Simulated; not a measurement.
# Ga2La, a composed functional: a self-consistent calculation at fixed positions

Program: an electronic-structure code (development build), plane waves with its own PAW datasets. The cell is strained, with displaced atoms. It was generated, and needn't be a real material.

## Input

Lengths are in Å, energies in eV and positions fractional. Keys for the starting density, mixing and convergence are left out.

```yaml
crystal:
  lattice:
    - [4.360464, 0.120082, -0.198701]
    - [-2.076238, 3.817451, 0.12309]
    - [-0.203117, 0.028021, 4.575501]
  atoms:
    - { symbol: Ga, position: [0.337238, 0.668138, 0.50214] }
    - { symbol: Ga, position: [0.674915, 0.338937, 0.522149] }
    - { symbol: La, position: [0.0057, 0.01678, 0.005107] }
kpoints:
  mp_grid: { grid: [3, 3, 3], shift: [0, 0, 0] }
magnetization:
  spin_polarized: false
scf:
  occupations: { method: fermi_dirac }
hamiltonian:
  pseudopotentials: { kind: paw }
  xc:
    exchange: hjs_pbesol
    correlation: pbesol
    exx: { coeff: 0.159, omega: 0.274 }
basis:
  ecutwfc: 420
```

## Result

The hybrid ran on the mesh above. Its free energy and density were then corrected to a 5×5×4 mesh, by adding the change that a PBEsol run showed between the two meshes.

- Free energy: -13682.4564 eV per cell, -4560.8188 eV per atom (its zero depends on the PAW datasets)
- Valence electrons: 37
- k-points at the start of the run: 14
- Spin: not polarised

Electrons near each atom are the smooth valence density's integral over a sphere (radii in Å: Ga 1.40, La 1.40). The spheres may overlap, only waves up to 11 Å⁻¹ are summed, and the values aren't ionic charges.

| Atom | Electrons |
|---|---|
| Ga 1 | 12.09 |
| Ga 2 | 12.10 |
| La 3 | 8.07 |

Long-wave Fourier components of the smooth valence density, as its integral over the cell times exp(-iG·r), in electrons:

| h k l | d, Å | Re | Im |
|---|---|---|---|
| 0 0 1 | 4.561 | -14.9 | 1.45 |
| 1 0 0 | 3.880 | -4.42 | 0.18 |
| 0 1 0 | 3.873 | -4.95 | -0.36 |
| 1 -1 0 | 3.702 | -4.82 | 0.54 |
| 1 0 -1 | 3.068 | 14.1 | 0.36 |
| 1 -1 -1 | 3.001 | 12.0 | 0.89 |
| 0 1 1 | 2.976 | 14.0 | -1.53 |
| 0 1 -1 | 2.929 | 11.9 | 0.17 |
| 1 0 1 | 2.855 | 11.1 | -1.11 |
| 1 -1 1 | 2.762 | 12.9 | -0.77 |
| 0 0 2 | 2.280 | 17.0 | -2.43 |
| 1 1 0 | 2.275 | 17.3 | -1.23 |
| 2 -1 0 | 2.171 | 16.5 | -0.73 |
| 1 -2 0 | 2.167 | 16.5 | 0.41 |

This state isn't known to be the ground state.
